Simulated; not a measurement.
# K2S4Lu2, PBE: a self-consistent calculation at fixed positions

Program: an electronic-structure code (development build), plane waves with its own PAW datasets. The cell is a known structure type with other elements put in, then strained and with its atoms displaced. It was generated, and needn't be a real material.

## Input

Lengths are in Å, energies in eV and positions fractional. Keys for the starting density, mixing and convergence are left out.

```yaml
crystal:
  lattice:
    - [3.436417, -0.001096, 0.003275]
    - [-1.719158, 2.979299, -0.001686]
    - [0.016034, -0.000274, 16.822931]
  atoms:
    - { symbol: K, position: [0.029929, 0.026338, 0.006252] }
    - { symbol: K, position: [0.968595, 0.952882, 0.491632] }
    - { symbol: S, position: [0.354066, 0.682649, 0.16476] }
    - { symbol: S, position: [0.611576, 0.335911, 0.642446] }
    - { symbol: S, position: [0.319626, 0.619632, 0.347629] }
    - { symbol: S, position: [0.653331, 0.327458, 0.840104] }
    - { symbol: Lu, position: [0.899476, 0.932349, 0.255113] }
    - { symbol: Lu, position: [0.036404, 0.087322, 0.743926] }
kpoints:
  mp_grid: { grid: [6, 6, 1], shift: [0.5, 0.0, 0.0] }
magnetization:
  spin_polarized: false
scf:
  occupations: { method: gaussian, width: 0.0662 }
  lower_state_search: "off"
hamiltonian:
  pseudopotentials: { kind: paw }
  xc: pbe
basis:
  ecutwfc: 420
```

## Result

- Free energy: -36158.0694 eV per cell, -4519.7587 eV per atom (its zero depends on the PAW datasets)
- Energy extrapolated to zero smearing: -36158.0688 eV per cell
- Valence electrons: 92
- k-points at the start of the run: 18
- Spin: not polarised

Electrons near each atom are the smooth valence density's integral over a sphere (radii in Å: K 1.40, S 1.32, Lu 1.40). The spheres may overlap, only waves up to 11 Å⁻¹ are summed, and the values aren't ionic charges.

| Atom | Electrons |
|---|---|
| K 1 | 7.84 |
| K 2 | 7.89 |
| S 3 | 5.65 |
| S 4 | 5.49 |
| S 5 | 5.62 |
| S 6 | 5.52 |
| Lu 7 | 23.49 |
| Lu 8 | 23.23 |

Long-wave Fourier components of the smooth valence density, as its integral over the cell times exp(-iG·r), in electrons:

| h k l | d, Å | Re | Im |
|---|---|---|---|
| 0 0 1 | 16.823 | -2.66 | -1.11 |
| 0 0 2 | 8.412 | -38.9 | -0.11 |
| 0 0 3 | 5.608 | 3.95 | -0.59 |
| 0 0 4 | 4.206 | 40.3 | 0.23 |
| 0 0 5 | 3.365 | -3.40 | -2.72 |
| 0 1 0 | 2.979 | 34.4 | -1.61 |
| 1 -1 0 | 2.978 | 39.5 | 8.26 |
| 1 0 0 | 2.976 | 34.1 | 5.64 |
| 0 1 -1 | 2.933 | -23.4 | -0.76 |
| 0 1 1 | 2.933 | 23.1 | -2.82 |
| 1 -1 1 | 2.933 | 4.48 | -0.43 |
| 1 0 1 | 2.931 | 6.24 | 0.20 |
| 1 -1 -1 | 2.931 | -7.86 | 0.79 |
| 1 0 -1 | 2.930 | -7.84 | -3.52 |

This state isn't known to be the ground state.
